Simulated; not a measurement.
# Si2DyRh3, r2SCAN: a self-consistent calculation at fixed positions

Program: an electronic-structure code (development build), plane waves with its own PAW datasets. The cell is disordered. It was generated, and needn't be a real material.

## Input

Lengths are in Å, energies in eV and positions fractional. Keys for the starting density, mixing and convergence are left out.

```yaml
crystal:
  lattice:
    - [4.347701, 1.084756, 0.470925]
    - [0.382889, 5.173654, -0.025608]
    - [-0.220743, 0.487589, 4.299376]
  atoms:
    - { symbol: Si, position: [0.292969, 0.968172, 0.136518] }
    - { symbol: Si, position: [0.818548, 0.118412, 0.319802] }
    - { symbol: Dy, position: [0.860247, 0.39808, 0.791251] }
    - { symbol: Rh, position: [0.454288, 0.967955, 0.618778] }
    - { symbol: Rh, position: [0.350297, 0.530439, 0.416788] }
    - { symbol: Rh, position: [0.981164, 0.858409, 0.813041] }
kpoints:
  mp_grid: { grid: [4, 4, 4], shift: [0.0, 0.5, 0.0] }
magnetization:
  spin_polarized: false
scf:
  occupations: { method: fermi_dirac }
  lower_state_search: standard
hamiltonian:
  pseudopotentials: { kind: paw }
  xc: r2scan
basis:
  ecutwfc: 500
```

## Result

- Free energy: -31138.0040 eV per cell, -5189.6673 eV per atom (its zero depends on the PAW datasets)
- Energy extrapolated to zero smearing: -31137.8432 eV per cell
- Valence electrons: 79
- k-points at the start of the run: 32
- Spin: not polarised

Electrons near each atom are the smooth valence density's integral over a sphere (radii in Å: Si 1.40, Dy 1.40, Rh 1.40). The spheres may overlap, only waves up to 11 Å⁻¹ are summed, and the values aren't ionic charges.

| Atom | Electrons |
|---|---|
| Si 1 | 4.27 |
| Si 2 | 4.07 |
| Dy 3 | 18.18 |
| Rh 4 | 16.95 |
| Rh 5 | 16.39 |
| Rh 6 | 16.84 |

Long-wave Fourier components of the smooth valence density, as its integral over the cell times exp(-iG·r), in electrons:

| h k l | d, Å | Re | Im |
|---|---|---|---|
| 0 1 0 | 4.914 | 0.07 | 5.55 |
| 0 0 1 | 4.303 | -11.9 | 26.2 |
| 1 0 0 | 4.277 | 2.72 | -1.27 |
| 1 1 0 | 3.862 | 5.81 | -2.40 |
| 0 1 1 | 3.379 | 0.47 | 6.15 |
| 1 0 1 | 3.116 | 6.43 | 25.8 |
| 0 1 -1 | 3.113 | 3.35 | -9.19 |
| 1 1 1 | 3.049 | 12.3 | -10.0 |
| 1 0 -1 | 2.957 | 31.3 | -1.95 |
| 1 -1 0 | 2.827 | -10.8 | -1.49 |
| 1 1 -1 | 2.726 | -7.98 | 3.02 |
| 1 2 0 | 2.482 | -22.8 | 6.29 |
| 0 2 0 | 2.457 | 18.0 | 18.7 |
| 1 -1 -1 | 2.377 | -9.40 | 2.07 |

This state isn't known to be the ground state.
